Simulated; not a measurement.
# Li2Be2B2O6, a composed functional: a self-consistent calculation at fixed positions

Program: an electronic-structure code (development build), plane waves with its own PAW datasets. The cell is strained, with displaced atoms. It was generated, and needn't be a real material.

## Input

Lengths are in Å, energies in eV and positions fractional. Keys for the starting density, mixing and convergence are left out.

```yaml
crystal:
  lattice:
    - [4.685023, 0.06201, -0.092992]
    - [2.354307, 4.214877, -0.10285]
    - [1.754966, 1.471724, 5.425879]
  atoms:
    - { symbol: Li, position: [0.732534, 0.137002, 0.15596] }
    - { symbol: Li, position: [0.26643, 0.867279, 0.838125] }
    - { symbol: Be, position: [0.331607, 0.747905, 0.348306] }
    - { symbol: Be, position: [0.626704, 0.271223, 0.663223] }
    - { symbol: B, position: [0.075135, 0.387902, 0.278188] }
    - { symbol: B, position: [0.938572, 0.583951, 0.732613] }
    - { symbol: O, position: [0.114739, 0.696383, 0.199459] }
    - { symbol: O, position: [0.870461, 0.300311, 0.782967] }
    - { symbol: O, position: [0.334044, 0.101116, 0.261193] }
    - { symbol: O, position: [0.689312, 0.871893, 0.735735] }
    - { symbol: O, position: [0.259474, 0.566546, 0.651414] }
    - { symbol: O, position: [0.754786, 0.411902, 0.34016] }
kpoints:
  mp_grid: { grid: [5, 5, 4], shift: [0.5, 0.5, 0.5] }
magnetization:
  spin_polarized: false
scf:
  occupations: { method: fermi_dirac }
  lower_state_search: "off"
hamiltonian:
  pseudopotentials: { kind: paw }
  xc:
    exchange: { pbe: { weight: 1.0, kappa: 1.222, mu: 0.2508 } }
    correlation: lda
basis:
  ecutwfc: 420
```

## Result

- Free energy: -4427.1354 eV per cell, -368.9280 eV per atom (its zero depends on the PAW datasets)
- Energy extrapolated to zero smearing: -4427.1354 eV per cell
- Valence electrons: 52
- k-points at the start of the run: 50
- Spin: not polarised

Electrons near each atom are the smooth valence density's integral over a sphere (radii in Å: Li 1.40, Be 1.31, B 1.15, O 0.95). The spheres may overlap, only waves up to 11 Å⁻¹ are summed, and the values aren't ionic charges.

| Atom | Electrons |
|---|---|
| Li 1 | 3.55 |
| Li 2 | 3.41 |
| Be 3 | 3.71 |
| Be 4 | 4.07 |
| B 5 | 5.08 |
| B 6 | 5.19 |
| O 7 | 5.90 |
| O 8 | 5.94 |
| O 9 | 6.03 |
| O 10 | 6.03 |
| O 11 | 6.02 |
| O 12 | 5.97 |

Long-wave Fourier components of the smooth valence density, as its integral over the cell times exp(-iG·r), in electrons:

| h k l | d, Å | Re | Im |
|---|---|---|---|
| 0 0 1 | 5.479 | -3.59 | 0.06 |
| 0 1 0 | 4.058 | -4.66 | -0.24 |
| 1 0 0 | 4.022 | 4.30 | 0.52 |
| 1 1 1 | 3.868 | -0.69 | 0.57 |
| 1 1 0 | 3.839 | 0.96 | 0.17 |
| 0 1 1 | 3.723 | 1.06 | -0.20 |
| 1 0 1 | 3.477 | -3.86 | 0.03 |
| 1 0 -1 | 3.049 | 7.25 | -0.04 |
| 0 1 -1 | 2.936 | 8.84 | 1.27 |
| 1 1 2 | 2.748 | 18.2 | 0.81 |
| 0 0 2 | 2.739 | -23.0 | -1.10 |
| 1 1 -1 | 2.717 | 1.03 | 0.03 |
| 0 1 2 | 2.581 | 4.97 | 1.03 |
| 1 0 2 | 2.424 | -7.68 | -1.18 |

This state isn't known to be the ground state.
